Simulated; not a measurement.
# Ir4Er4Si4, r2SCAN: a self-consistent calculation at fixed positions

Program: an electronic-structure code (development build), plane waves with its own PAW datasets. The cell is strained, with displaced atoms. It was generated, and needn't be a real material.

## Input

Lengths are in Å, energies in eV and positions fractional. Keys for the starting density, mixing and convergence are left out.

```yaml
crystal:
  lattice:
    - [6.876338, 0.180398, 0.03377]
    - [0.11147, 4.291209, -0.033698]
    - [0.037356, -0.060327, 7.517418]
  atoms:
    - { symbol: Ir, position: [0.325475, 0.181325, 0.455967] }
    - { symbol: Ir, position: [0.200839, 0.712132, 0.948046] }
    - { symbol: Ir, position: [0.829291, 0.258158, 0.061385] }
    - { symbol: Ir, position: [0.649446, 0.820971, 0.553297] }
    - { symbol: Er, position: [0.996043, 0.211308, 0.685028] }
    - { symbol: Er, position: [0.485407, 0.799554, 0.196673] }
    - { symbol: Er, position: [0.483206, 0.232016, 0.820531] }
    - { symbol: Er, position: [0.979536, 0.789738, 0.316459] }
    - { symbol: Si, position: [0.183242, 0.28818, 0.075924] }
    - { symbol: Si, position: [0.289706, 0.749308, 0.625138] }
    - { symbol: Si, position: [0.673914, 0.227988, 0.401201] }
    - { symbol: Si, position: [0.798866, 0.756356, 0.927167] }
kpoints:
  mp_grid: { grid: [3, 4, 3], shift: [0.0, 0.5, 0.5] }
magnetization:
  spin_polarized: false
scf:
  occupations: { method: fermi_dirac, width: 0.1136 }
  lower_state_search: standard
hamiltonian:
  pseudopotentials: { kind: paw }
  xc: r2scan
basis:
  ecutwfc: 500
```

## Result

- Free energy: -98747.0321 eV per cell, -8228.9193 eV per atom (its zero depends on the PAW datasets)
- Energy extrapolated to zero smearing: -98746.1331 eV per cell
- Valence electrons: 172
- k-points at the start of the run: 18
- Spin: not polarised

Electrons near each atom are the smooth valence density's integral over a sphere (radii in Å: Ir 1.40, Er 1.40, Si 1.40). The spheres may overlap, only waves up to 11 Å⁻¹ are summed, and the values aren't ionic charges.

| Atom | Electrons |
|---|---|
| Ir 1 | 16.24 |
| Ir 2 | 16.38 |
| Ir 3 | 16.21 |
| Ir 4 | 16.30 |
| Er 5 | 20.05 |
| Er 6 | 20.16 |
| Er 7 | 20.12 |
| Er 8 | 20.04 |
| Si 9 | 4.11 |
| Si 10 | 3.78 |
| Si 11 | 4.05 |
| Si 12 | 3.58 |

Long-wave Fourier components of the smooth valence density, as its integral over the cell times exp(-iG·r), in electrons:

| h k l | d, Å | Re | Im |
|---|---|---|---|
| 0 0 1 | 7.516 | -0.56 | -0.40 |
| 1 0 0 | 6.869 | -4.04 | -3.43 |
| 1 0 1 | 5.097 | 3.13 | -3.52 |
| 1 0 -1 | 5.044 | -6.23 | -1.43 |
| 0 1 0 | 4.286 | 23.1 | -1.09 |
| 0 0 2 | 3.758 | -5.15 | 0.40 |
| 0 1 -1 | 3.750 | -54.7 | 1.91 |
| 1 1 0 | 3.725 | -4.37 | -0.34 |
| 0 1 1 | 3.698 | 25.8 | -4.98 |
| 1 -1 0 | 3.554 | -6.68 | 5.32 |
| 2 0 0 | 3.434 | 31.9 | 11.6 |
| 1 1 -1 | 3.349 | 32.4 | 1.05 |
| 1 1 1 | 3.326 | 26.2 | 4.03 |
| 1 0 2 | 3.312 | 16.5 | -4.68 |

This state isn't known to be the ground state.
